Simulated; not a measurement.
# GaMn3N, a composed functional: a self-consistent calculation at fixed positions

Program: an electronic-structure code (development build), plane waves with its own PAW datasets. The cell is strained, with displaced atoms. It was generated, and needn't be a real material.

## Input

Lengths are in Å, energies in eV and positions fractional. Keys for the starting density, mixing and convergence are left out.

```yaml
crystal:
  lattice:
    - [3.830147, -0.011559, 0.01155]
    - [-0.011559, 3.747637, 0.010324]
    - [0.01155, 0.010324, 3.79523]
  atoms:
    - { symbol: Ga, position: [0.003265, 0.998172, 0.989939] }
    - { symbol: Mn, position: [0.997793, 0.499282, 0.503463] }
    - { symbol: Mn, position: [0.500437, 0.982087, 0.503536] }
    - { symbol: Mn, position: [0.501869, 0.51213, 0.001826] }
    - { symbol: "N", position: [0.506023, 0.500482, 0.513284] }
kpoints:
  mp_grid: { grid: [5, 5, 5], shift: [0.0, 0.5, 0.5] }
magnetization:
  spin_polarized: false
scf:
  occupations: { method: fermi_dirac }
  lower_state_search: "off"
hamiltonian:
  pseudopotentials: { kind: paw }
  xc: { exchange: r2scan, correlation: pbe }
basis:
  ecutwfc: 500
```

## Result

- Free energy: -15884.7782 eV per cell, -3176.9556 eV per atom (its zero depends on the PAW datasets)
- Energy extrapolated to zero smearing: -15884.6497 eV per cell
- Valence electrons: 63
- k-points at the start of the run: 63
- Spin: not polarised

Electrons near each atom are the smooth valence density's integral over a sphere (radii in Å: Ga 1.40, Mn 1.40, N 1.02). The spheres may overlap, only waves up to 11 Å⁻¹ are summed, and the values aren't ionic charges.

| Atom | Electrons |
|---|---|
| Ga 1 | 12.33 |
| Mn 2 | 15.29 |
| Mn 3 | 15.45 |
| Mn 4 | 15.36 |
| N 5 | 5.39 |

Long-wave Fourier components of the smooth valence density, as the integral over the cell of the density times exp(-iG·r), in electrons:

| h k l | d, Å | Re | Im |
|---|---|---|---|
| 1 0 0 | 3.830 | -5.45 | 0.28 |
| 0 0 1 | 3.795 | -5.42 | 1.36 |
| 0 1 0 | 3.748 | -5.43 | 2.32 |
| 1 0 1 | 2.704 | 1.80 | 0.05 |
| 1 0 -1 | 2.688 | 1.80 | -0.73 |
| 1 -1 0 | 2.687 | 1.87 | 1.29 |
| 0 1 1 | 2.674 | 1.87 | 0.17 |
| 1 1 0 | 2.670 | 1.84 | -2.32 |
| 0 1 -1 | 2.659 | 1.90 | -0.62 |
| 1 -1 1 | 2.193 | 29.4 | -0.27 |
| 1 -1 -1 | 2.193 | 29.4 | -0.72 |
| 1 1 1 | 2.192 | 29.4 | 0.60 |
| 1 1 -1 | 2.176 | 29.2 | 0.14 |
| 2 0 0 | 1.915 | 30.1 | -0.43 |

This state isn't known to be the ground state. Spin polarisation was switched off, and a magnetic state may lie much lower.
